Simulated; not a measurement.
# Cu2O4Cs2, r2SCAN: a self-consistent calculation at fixed positions

Program: an electronic-structure code (development build), plane waves with its own PAW datasets. The cell is a known structure type with other elements put in, then strained and with its atoms displaced. It was generated, and needn't be a real material.

## Input

Lengths are in Å, energies in eV and positions fractional. Keys for the starting density, mixing and convergence are left out.

```yaml
crystal:
  lattice:
    - [4.761662, -0.072121, 0.012934]
    - [2.47151, -6.049075, 0.150072]
    - [-0.014693, 0.129746, -5.556878]
  atoms:
    - { symbol: Cu, position: [0.994344, 0.024706, 0.757963] }
    - { symbol: Cu, position: [0.036093, 0.991786, 0.269388] }
    - { symbol: O, position: [0.13505, 0.764311, 0.009973] }
    - { symbol: O, position: [0.865773, 0.214069, 0.507827] }
    - { symbol: O, position: [0.913775, 0.212809, 0.025621] }
    - { symbol: O, position: [0.079169, 0.78751, 0.458131] }
    - { symbol: Cs, position: [0.322411, 0.380279, 0.748113] }
    - { symbol: Cs, position: [0.655466, 0.640012, 0.245782] }
kpoints:
  mp_grid: { grid: [4, 3, 3], shift: [0.5, 0.0, 0.5] }
magnetization:
  spin_polarized: false
scf:
  occupations: { method: fermi_dirac }
  lower_state_search: "off"
hamiltonian:
  pseudopotentials: { kind: paw }
  xc: r2scan
basis:
  ecutwfc: 500
```

## Result

- Free energy: -26904.9307 eV per cell, -3363.1163 eV per atom (its zero depends on the PAW datasets)
- Energy extrapolated to zero smearing: -26904.9116 eV per cell
- Valence electrons: 80
- k-points at the start of the run: 18
- Spin: not polarised

Electrons near each atom are the smooth valence density's integral over a sphere (radii in Å: Cu 1.40, O 0.95, Cs 1.40). The spheres may overlap, only waves up to 11 Å⁻¹ are summed, and the values aren't ionic charges.

| Atom | Electrons |
|---|---|
| Cu 1 | 19.04 |
| Cu 2 | 19.85 |
| O 3 | 5.55 |
| O 4 | 5.64 |
| O 5 | 5.61 |
| O 6 | 5.68 |
| Cs 7 | 6.73 |
| Cs 8 | 6.76 |

Long-wave Fourier components of the smooth valence density, as the integral over the cell of the density times exp(-iG·r), in electrons:

| h k l | d, Å | Re | Im |
|---|---|---|---|
| 0 1 0 | 6.006 | 30.0 | -1.09 |
| 0 0 1 | 5.552 | -1.00 | -2.36 |
| 1 1 0 | 4.471 | 45.9 | -4.10 |
| 1 0 0 | 4.380 | 43.5 | -3.25 |
| 0 1 -1 | 4.176 | -13.6 | 1.26 |
| 0 1 1 | 3.985 | 9.36 | -0.69 |
| 1 1 -1 | 3.520 | 6.56 | -0.44 |
| 1 0 1 | 3.461 | 1.08 | -2.83 |
| 1 1 1 | 3.446 | -8.76 | -2.85 |
| 1 0 -1 | 3.417 | -3.18 | -1.15 |
| 1 2 0 | 3.111 | 25.6 | -6.65 |
| 1 -1 0 | 3.020 | 25.6 | -0.08 |
| 0 2 0 | 3.003 | 11.0 | -4.02 |
| 0 0 2 | 2.776 | -16.0 | 4.40 |

This state isn't known to be the ground state.
